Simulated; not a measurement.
# K2O2Pt, HSE06: a self-consistent calculation at fixed positions

Program: an electronic-structure code (development build), plane waves with its own PAW datasets. The cell is a known structure type with other elements put in, at an estimated volume. It was generated, and needn't be a real material.

## Input

Lengths are in Å, energies in eV and positions fractional. Keys for the starting density, mixing and convergence are left out.

```yaml
crystal:
  lattice:
    - [0.0, 3.484596, 0.0]
    - [5.122434, 0.0, 0.0]
    - [2.561217, 1.742298, -5.355932]
  atoms:
    - { symbol: K, position: [0.32, 0.32, 0.36] }
    - { symbol: K, position: [0.68, 0.68, 0.64] }
    - { symbol: O, position: [0.36, 0.86, 0.28] }
    - { symbol: O, position: [0.64, 0.14, 0.72] }
    - { symbol: Pt, position: [0.0, 0.0, 0.0] }
kpoints:
  mp_grid: { grid: [3, 3, 2], shift: [0, 0, 0] }
magnetization:
  spin_polarized: false
scf:
  occupations: { method: fermi_dirac, width: 0.0671 }
hamiltonian:
  pseudopotentials: { kind: paw }
  xc: hse06
basis:
  ecutwfc: 420
```

## Result

The hybrid ran on the mesh above. Its free energy and density were then corrected to a 5×4×4 mesh, by adding the change that a PBE run showed between the two meshes.

- Free energy: -16735.7986 eV per cell, -3347.1597 eV per atom (its zero depends on the PAW datasets)
- Valence electrons: 48
- k-points at the start of the run: 10
- Spin: not polarised

Electrons near each atom are the smooth valence density's integral over a sphere (radii in Å: K 1.40, O 0.95, Pt 1.40). The spheres may overlap, only waves up to 11 Å⁻¹ are summed, and the values aren't ionic charges.

| Atom | Electrons |
|---|---|
| K 1 | 7.92 |
| K 2 | 7.92 |
| O 3 | 5.54 |
| O 4 | 5.54 |
| Pt 5 | 16.61 |

Long-wave Fourier components of the smooth valence density, as its integral over the cell times exp(-iG·r), in electrons:

| h k l | d, Å | Re | Im |
|---|---|---|---|
| 0 0 1 | 5.356 | 3.81 | 0.00 |
| 0 1 0 | 4.621 | 15.5 | 0.00 |
| 0 1 1 | 4.621 | 15.5 | 0.00 |
| 1 0 0 | 3.314 | 0.96 | 0.00 |
| 1 0 1 | 3.314 | 0.96 | 0.00 |
| 0 1 2 | 2.929 | 12.3 | 0.00 |
| 0 1 -1 | 2.929 | 12.3 | 0.00 |
| 1 1 1 | 2.881 | 11.4 | 0.00 |
| 1 -1 0 | 2.881 | 11.4 | 0.00 |
| 0 0 2 | 2.678 | 0.31 | 0.00 |
| 0 2 1 | 2.561 | 25.2 | 0.00 |
| 1 1 0 | 2.537 | 5.23 | 0.00 |
| 1 1 2 | 2.537 | 5.23 | 0.00 |
| 1 -1 1 | 2.537 | 5.23 | 0.00 |

This state isn't known to be the ground state.
